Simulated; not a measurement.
# As4Hf4, a composed functional: a self-consistent calculation at fixed positions

Program: an electronic-structure code (development build), plane waves with its own PAW datasets. The cell is a known structure type with other elements put in, at an estimated volume. It was generated, and needn't be a real material.

## Input

Lengths are in Å, energies in eV and positions fractional. Keys for the starting density, mixing and convergence are left out.

```yaml
crystal:
  lattice:
    - [5.363928, 0.0, 0.0]
    - [0.0, 5.363928, 0.0]
    - [0.0, 0.0, 5.363928]
  atoms:
    - { symbol: As, position: [0.845, 0.845, 0.845] }
    - { symbol: As, position: [0.655, 0.155, 0.345] }
    - { symbol: As, position: [0.345, 0.655, 0.155] }
    - { symbol: As, position: [0.155, 0.345, 0.655] }
    - { symbol: Hf, position: [0.155, 0.155, 0.155] }
    - { symbol: Hf, position: [0.345, 0.845, 0.655] }
    - { symbol: Hf, position: [0.655, 0.345, 0.845] }
    - { symbol: Hf, position: [0.845, 0.655, 0.345] }
kpoints:
  mp_grid: { grid: [2, 2, 2], shift: [0, 0, 0] }
magnetization:
  spin_polarized: false
scf:
  occupations: { method: fermi_dirac, width: 0.0259 }
hamiltonian:
  pseudopotentials: { kind: paw }
  xc: { exchange: pbe, correlation: pbe, exx: { coeff: 0.257 } }
basis:
  ecutwfc: 420
```

## Result

The hybrid ran on the mesh above. Its free energy and density were then corrected to a 4×4×4 mesh, by adding the change that a PBE run showed between the two meshes.

- Free energy: -82313.7173 eV per cell, -10289.2147 eV per atom (its zero depends on the PAW datasets)
- Valence electrons: 164
- k-points at the start of the run: 4
- Spin: not polarised

Electrons near each atom are the smooth valence density's integral over a sphere (radii in Å: As 1.40, Hf 1.40). The spheres may overlap, only waves up to 11 Å⁻¹ are summed, and the values aren't ionic charges.

| Atom | Electrons |
|---|---|
| As 1 | 14.25 |
| As 2 | 14.25 |
| As 3 | 14.25 |
| As 4 | 14.25 |
| Hf 5 | 23.89 |
| Hf 6 | 23.89 |
| Hf 7 | 23.89 |
| Hf 8 | 23.89 |

Long-wave Fourier components of the smooth valence density, as its integral over the cell times exp(-iG·r), in electrons:

| h k l | d, Å | Re | Im |
|---|---|---|---|
| 0 1 1 | 3.793 | 0.00 | -15.4 |
| 0 1 -1 | 3.793 | 0.00 | -15.4 |
| 1 0 1 | 3.793 | 0.00 | -15.4 |
| 1 0 -1 | 3.793 | 0.00 | 15.4 |
| 1 1 0 | 3.793 | 0.00 | -15.4 |
| 1 -1 0 | 3.793 | 0.00 | -15.4 |
| 1 1 1 | 3.097 | 19.7 | 16.7 |
| 1 1 -1 | 3.097 | 19.7 | -16.7 |
| 1 -1 1 | 3.097 | 19.7 | -16.7 |
| 1 -1 -1 | 3.097 | 19.7 | 16.7 |
| 0 0 2 | 2.682 | -37.2 | 0.00 |
| 0 2 0 | 2.682 | -37.2 | 0.00 |
| 2 0 0 | 2.682 | -37.2 | 0.00 |
| 0 1 2 | 2.399 | 0.00 | -12.6 |

This state isn't known to be the ground state.
